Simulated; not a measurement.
# B3Ir4Eu2, r2SCAN: a self-consistent calculation at fixed positions

Program: an electronic-structure code (development build), plane waves with its own PAW datasets. The cell is a crystal's, with a point defect. It was generated, and needn't be a real material.

## Input

Lengths are in Å, energies in eV and positions fractional. Keys for the starting density, mixing and convergence are left out.

```yaml
crystal:
  lattice:
    - [-0.093413, 4.85276, 3.134715]
    - [-0.076857, -4.656321, 2.829539]
    - [5.446226, -0.107675, -3.133202]
  atoms:
    - { symbol: B, position: [0.695763, 0.800191, 0.248513] }
    - { symbol: B, position: [0.057113, 0.449401, 0.262033] }
    - { symbol: B, position: [0.290303, 0.198637, 0.747503] }
    - { symbol: Ir, position: [0.736148, 0.494708, 0.981185] }
    - { symbol: Ir, position: [0.007922, 0.758801, 0.514305] }
    - { symbol: Ir, position: [0.253025, 0.506518, 0.998399] }
    - { symbol: Ir, position: [0.998569, 0.238297, 0.485557] }
    - { symbol: Eu, position: [0.357249, 0.121314, 0.239648] }
    - { symbol: Eu, position: [0.628072, 0.87711, 0.745364] }
kpoints:
  mp_grid: { grid: [4, 4, 4], shift: [0.5, 0.5, 0.0] }
magnetization:
  spin_polarized: false
scf:
  occupations: { method: fermi_dirac }
  lower_state_search: standard
hamiltonian:
  pseudopotentials: { kind: paw }
  xc: r2scan
basis:
  ecutwfc: 500
```

## Result

- Free energy: -65815.5068 eV per cell, -7312.8341 eV per atom (its zero depends on the PAW datasets)
- Energy extrapolated to zero smearing: -65815.3720 eV per cell
- Valence electrons: 111
- k-points at the start of the run: 32
- Spin: not polarised

Electrons near each atom are the smooth valence density's integral over a sphere (radii in Å: B 1.15, Ir 1.40, Eu 1.40). The spheres may overlap, only waves up to 11 Å⁻¹ are summed, and the values aren't ionic charges.

| Atom | Electrons |
|---|---|
| B 1 | 3.22 |
| B 2 | 2.96 |
| B 3 | 3.38 |
| Ir 4 | 16.17 |
| Ir 5 | 16.30 |
| Ir 6 | 16.23 |
| Ir 7 | 16.46 |
| Eu 8 | 14.66 |
| Eu 9 | 14.68 |

Long-wave Fourier components of the smooth valence density, as its integral over the cell times exp(-iG·r), in electrons:

| h k l | d, Å | Re | Im |
|---|---|---|---|
| 0 0 1 | 5.355 | 0.34 | -0.47 |
| 1 0 -1 | 4.768 | -11.5 | 2.51 |
| 1 -1 0 | 4.747 | 4.46 | 1.52 |
| 1 0 0 | 4.585 | 9.30 | -2.20 |
| 0 1 -1 | 4.535 | -11.2 | -0.82 |
| 0 1 0 | 4.379 | -7.23 | -0.46 |
| 1 -1 -1 | 3.553 | 15.0 | -1.37 |
| 1 -1 1 | 3.551 | -15.6 | -0.54 |
| 1 0 -2 | 3.013 | 33.6 | -0.97 |
| 1 1 -1 | 2.974 | 1.85 | -1.24 |
| 0 1 -2 | 2.951 | -34.4 | 4.26 |
| 1 0 1 | 2.876 | -33.3 | -2.08 |
| 0 1 1 | 2.824 | -31.9 | -0.65 |
| 2 -1 -1 | 2.794 | 2.89 | -0.91 |

This state isn't known to be the ground state.
